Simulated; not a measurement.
# Pb2Ga4O8, r2SCAN: a self-consistent calculation at fixed positions

Program: an electronic-structure code (development build), plane waves with its own PAW datasets. The cell is a known structure type with other elements put in, at an estimated volume, with no exact symmetry. It was generated, and needn't be a real material.

## Input

Lengths are in Å, energies in eV and positions fractional. Keys for the starting density, mixing and convergence are left out.

```yaml
crystal:
  lattice:
    - [2.80606924, -0.03023212, 4.50009501]
    - [0.00021335, 8.40510617, -0.05691129]
    - [-2.49737806, -0.03036645, 4.50800789]
  atoms:
    - { symbol: Pb, position: [0.058759, 0.258606, 0.965153] }
    - { symbol: Pb, position: [0.938264, 0.756901, 0.011264] }
    - { symbol: Ga, position: [0.310047, 0.042049, 0.383187] }
    - { symbol: Ga, position: [0.645494, 0.938532, 0.681012] }
    - { symbol: Ga, position: [0.638512, 0.55667, 0.770407] }
    - { symbol: Ga, position: [0.331557, 0.449567, 0.385384] }
    - { symbol: O, position: [0.384646, 0.069431, 0.991044] }
    - { symbol: O, position: [0.381445, 0.456055, 0.981433] }
    - { symbol: O, position: [0.973085, 0.00857, 0.684607] }
    - { symbol: O, position: [0.015538, 0.491037, 0.670762] }
    - { symbol: O, position: [0.631028, 0.844783, 0.326831] }
    - { symbol: O, position: [0.669896, 0.553829, 0.331345] }
    - { symbol: O, position: [0.644617, 0.738231, 0.858708] }
    - { symbol: O, position: [0.377182, 0.2413, 0.47574] }
kpoints:
  mp_grid: { grid: [4, 2, 4], shift: [0.5, 0.0, 0.0] }
magnetization:
  spin_polarized: false
scf:
  occupations: { method: fermi_dirac }
  lower_state_search: "off"
hamiltonian:
  pseudopotentials: { kind: paw }
  xc: r2scan
basis:
  ecutwfc: 500
```

## Result

- Free energy: -43548.8082 eV per cell, -3110.6292 eV per atom (its zero depends on the PAW datasets)
- Energy extrapolated to zero smearing: -43548.8082 eV per cell
- Valence electrons: 128
- k-points at the start of the run: 16
- Spin: not polarised

Electrons near each atom are the smooth valence density's integral over a sphere (radii in Å: Pb 1.40, Ga 1.40, O 0.95). The spheres may overlap, only waves up to 11 Å⁻¹ are summed, and the values aren't ionic charges.

| Atom | Electrons |
|---|---|
| Pb 1 | 11.91 |
| Pb 2 | 12.61 |
| Ga 3 | 13.19 |
| Ga 4 | 12.84 |
| Ga 5 | 14.96 |
| Ga 6 | 13.63 |
| O 7 | 5.72 |
| O 8 | 6.00 |
| O 9 | 5.82 |
| O 10 | 5.89 |
| O 11 | 5.81 |
| O 12 | 5.69 |
| O 13 | 6.02 |
| O 14 | 5.80 |

Long-wave Fourier components of the smooth valence density, as the integral over the cell of the density times exp(-iG·r), in electrons:

| h k l | d, Å | Re | Im |
|---|---|---|---|
| 0 1 0 | 8.405 | -2.90 | 3.98 |
| 1 0 0 | 4.635 | -14.2 | -0.17 |
| 0 0 1 | 4.504 | 0.18 | 12.1 |
| 1 0 1 | 4.504 | -3.82 | 14.1 |
| 0 2 0 | 4.202 | 23.1 | 2.22 |
| 1 -1 0 | 4.070 | 34.6 | 1.95 |
| 1 1 0 | 4.048 | -30.6 | -4.47 |
| 1 -1 1 | 3.992 | -7.84 | 0.96 |
| 0 1 -1 | 3.982 | 2.48 | 5.62 |
| 0 1 1 | 3.958 | -11.5 | 5.67 |
| 1 1 1 | 3.948 | 7.03 | -5.23 |
| 1 -2 0 | 3.123 | -18.7 | -6.74 |
| 1 2 0 | 3.103 | -20.6 | -5.60 |
| 1 -2 1 | 3.094 | -33.2 | -4.04 |

This state isn't known to be the ground state.
